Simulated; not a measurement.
# CoO3Ca2As, r2SCAN: a self-consistent calculation at fixed positions

Program: an electronic-structure code (development build), plane waves with its own PAW datasets. The cell is a crystal's, with a point defect. It was generated, and needn't be a real material.

## Input

Lengths are in Å, energies in eV and positions fractional. Keys for the starting density, mixing and convergence are left out.

```yaml
crystal:
  lattice:
    - [2.600009, 2.375664, -0.047656]
    - [2.693596, -2.474912, -0.012574]
    - [1.815134, 0.051092, -11.594658]
  atoms:
    - { symbol: Co, position: [0.707072, 0.658798, 0.496454] }
    - { symbol: O, position: [0.185659, 0.218641, 0.502543] }
    - { symbol: O, position: [0.853302, 0.780251, 0.315767] }
    - { symbol: Ca, position: [0.369405, 0.307709, 0.276296] }
    - { symbol: Ca, position: [0.221166, 0.154991, 0.722406] }
    - { symbol: O, position: [0.706997, 0.731411, 0.676954] }
    - { symbol: As, position: [0.846407, 0.654719, 0.997358] }
kpoints:
  mp_grid: { grid: [5, 5, 2], shift: [0.0, 0.5, 0.5] }
magnetization:
  spin_polarized: false
scf:
  occupations: { method: methfessel_paxton, width: 0.0166 }
  lower_state_search: "off"
hamiltonian:
  pseudopotentials: { kind: paw }
  xc: r2scan
basis:
  ecutwfc: 500
```

## Result

- Free energy: -15345.2336 eV per cell, -2192.1762 eV per atom (its zero depends on the PAW datasets)
- Energy extrapolated to zero smearing: -15345.2335 eV per cell
- Valence electrons: 70
- k-points at the start of the run: 25
- Spin: not polarised

Electrons near each atom are the smooth valence density's integral over a sphere (radii in Å: Co 1.39, O 0.95, Ca 1.40, As 1.40). The spheres may overlap, only waves up to 11 Å⁻¹ are summed, and the values aren't ionic charges.

| Atom | Electrons |
|---|---|
| Co 1 | 15.89 |
| O 2 | 5.44 |
| O 3 | 5.57 |
| Ca 4 | 8.31 |
| Ca 5 | 8.37 |
| O 6 | 5.57 |
| As 7 | 13.51 |

Long-wave Fourier components of the smooth valence density, as its integral over the cell times exp(-iG·r), in electrons:

| h k l | d, Å | Re | Im |
|---|---|---|---|
| 0 0 1 | 11.572 | -16.2 | -0.15 |
| 0 0 2 | 5.786 | 11.6 | 0.46 |
| 0 0 3 | 3.857 | 9.32 | 0.66 |
| 0 1 0 | 3.624 | -10.9 | 14.4 |
| 0 1 1 | 3.566 | -0.73 | 4.85 |
| 1 0 0 | 3.483 | 3.23 | 15.4 |
| 1 0 1 | 3.453 | 8.82 | 0.44 |
| 0 1 -1 | 3.360 | 0.26 | -3.92 |
| 1 0 -1 | 3.228 | 6.39 | -2.68 |
| 0 1 2 | 3.226 | -13.8 | 17.2 |
| 1 0 2 | 3.159 | 5.27 | 22.0 |
| 0 1 -2 | 2.937 | -12.2 | 18.5 |
| 0 0 4 | 2.893 | 33.0 | 1.44 |
| 1 0 -2 | 2.835 | 6.02 | 17.9 |

This state isn't known to be the ground state.
